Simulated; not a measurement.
# NiSnF6, a composed functional: a self-consistent calculation at fixed positions

Program: an electronic-structure code (development build), plane waves with its own PAW datasets. The cell is strained, with displaced atoms. It was generated, and needn't be a real material.

## Input

Lengths are in Å, energies in eV and positions fractional. Keys for the starting density, mixing and convergence are left out.

```yaml
crystal:
  lattice:
    - [2.576353, 4.528564, 0.035162]
    - [-2.600794, 4.542675, 0.09064]
    - [-2.642049, 1.583602, 4.829353]
  atoms:
    - { symbol: Ni, position: [0.496366, 0.02495, 0.508446] }
    - { symbol: Sn, position: [0.983966, 0.068734, 0.024489] }
    - { symbol: F, position: [0.487236, 0.483157, 0.264537] }
    - { symbol: F, position: [0.977617, 0.223118, 0.207848] }
    - { symbol: F, position: [0.828323, 0.742737, 0.249777] }
    - { symbol: F, position: [0.630013, 0.410819, 0.757656] }
    - { symbol: F, position: [0.993651, 0.842951, 0.738042] }
    - { symbol: F, position: [0.196243, 0.236202, 0.729158] }
kpoints:
  mp_grid: { grid: [3, 3, 2], shift: [0, 0, 0] }
magnetization:
  spin_polarized: false
scf:
  occupations: { method: fermi_dirac }
hamiltonian:
  pseudopotentials: { kind: paw }
  xc: { preset: r2scan0, exx: 0.144 }
basis:
  ecutwfc: 500
```

## Result

The hybrid ran on the mesh above. Its free energy and density were then corrected to a 4×5×4 mesh, by adding the change that an r2SCAN run showed between the two meshes.

- Free energy: -16732.8050 eV per cell, -2091.6006 eV per atom (its zero depends on the PAW datasets)
- Valence electrons: 74
- k-points at the start of the run: 10
- Spin: not polarised

Electrons near each atom are the smooth valence density's integral over a sphere (radii in Å: Ni 1.38, Sn 1.40, F 0.96). The spheres may overlap, only waves up to 11 Å⁻¹ are summed, and the values aren't ionic charges.

| Atom | Electrons |
|---|---|
| Ni 1 | 16.54 |
| Sn 2 | 13.86 |
| F 3 | 6.64 |
| F 4 | 7.02 |
| F 5 | 6.68 |
| F 6 | 6.87 |
| F 7 | 6.65 |
| F 8 | 6.71 |

Long-wave Fourier components of the smooth valence density, as the integral over the cell of the density times exp(-iG·r), in electrons:

| h k l | d, Å | Re | Im |
|---|---|---|---|
| 0 0 1 | 4.779 | -5.04 | -0.48 |
| 0 1 1 | 4.338 | -2.20 | 0.63 |
| 1 1 0 | 4.290 | 0.46 | -1.92 |
| 1 0 0 | 4.276 | 1.95 | 5.51 |
| 1 1 1 | 3.880 | 20.4 | -7.54 |
| 1 0 -1 | 3.811 | 18.0 | 3.34 |
| 0 1 0 | 3.761 | 16.3 | -10.9 |
| 0 1 2 | 2.849 | 21.0 | -7.67 |
| 1 0 1 | 2.794 | 27.3 | 1.33 |
| 1 1 -1 | 2.775 | 23.5 | -5.05 |
| 1 2 1 | 2.616 | -0.11 | -9.80 |
| 2 1 0 | 2.605 | 9.23 | 0.58 |
| 1 -1 -1 | 2.588 | 6.42 | 9.44 |
| 1 1 2 | 2.454 | -13.0 | 0.22 |

This state isn't known to be the ground state. Spin polarisation was switched off, and a magnetic state may lie much lower.
